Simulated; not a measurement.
# GeMn3, HSE06: a self-consistent calculation at fixed positions

Program: an electronic-structure code (development build), plane waves with its own PAW datasets. The cell is a known structure type with other elements put in, at an estimated volume. It was generated, and needn't be a real material.

## Input

Lengths are in Å, energies in eV and positions fractional. Keys for the starting density, mixing and convergence are left out.

```yaml
crystal:
  lattice:
    - [3.921951, 0.0, 0.0]
    - [0.0, 3.921951, 0.0]
    - [0.0, 0.0, 3.921951]
  atoms:
    - { symbol: Ge, position: [0.0, 0.0, 0.0] }
    - { symbol: Mn, position: [0.0, 0.5, 0.5] }
    - { symbol: Mn, position: [0.5, 0.0, 0.5] }
    - { symbol: Mn, position: [0.5, 0.5, 0.0] }
kpoints:
  mp_grid: { grid: [3, 3, 3], shift: [0, 0, 0] }
magnetization:
  spin_polarized: false
scf:
  occupations: { method: fermi_dirac, width: 0.0594 }
hamiltonian:
  pseudopotentials: { kind: paw }
  xc: hse06
basis:
  ecutwfc: 420
```

## Result

The hybrid ran on the mesh above. Its free energy and density were then corrected to a 5×5×5 mesh, by adding the change that a PBE run showed between the two meshes.

- Free energy: -15981.2587 eV per cell, -3995.3147 eV per atom (its zero depends on the PAW datasets)
- Valence electrons: 59
- k-points at the start of the run: 4
- Spin: not polarised

Electrons near each atom are the smooth valence density's integral over a sphere (radii in Å: Ge 1.40, Mn 1.40). The spheres may overlap, only waves up to 11 Å⁻¹ are summed, and the values aren't ionic charges.

| Atom | Electrons |
|---|---|
| Ge 1 | 13.03 |
| Mn 2 | 14.30 |
| Mn 3 | 14.30 |
| Mn 4 | 14.30 |

Long-wave Fourier components of the smooth valence density, as the integral over the cell of the density times exp(-iG·r), in electrons:

| h k l | d, Å | Re | Im |
|---|---|---|---|
| 0 0 1 | 3.922 | -0.94 | 0.00 |
| 0 1 0 | 3.922 | -0.94 | 0.00 |
| 1 0 0 | 3.922 | -0.94 | 0.00 |
| 0 1 1 | 2.773 | -0.62 | 0.00 |
| 0 1 -1 | 2.773 | -0.62 | 0.00 |
| 1 0 1 | 2.773 | -0.62 | 0.00 |
| 1 0 -1 | 2.773 | -0.62 | 0.00 |
| 1 1 0 | 2.773 | -0.62 | 0.00 |
| 1 -1 0 | 2.773 | -0.62 | 0.00 |
| 1 1 1 | 2.264 | 33.1 | 0.00 |
| 1 1 -1 | 2.264 | 33.1 | 0.00 |
| 1 -1 1 | 2.264 | 33.1 | 0.00 |
| 1 -1 -1 | 2.264 | 33.1 | 0.00 |
| 0 0 2 | 1.961 | 29.0 | 0.00 |

This state isn't known to be the ground state. Spin polarisation was switched off, and a magnetic state may lie much lower.
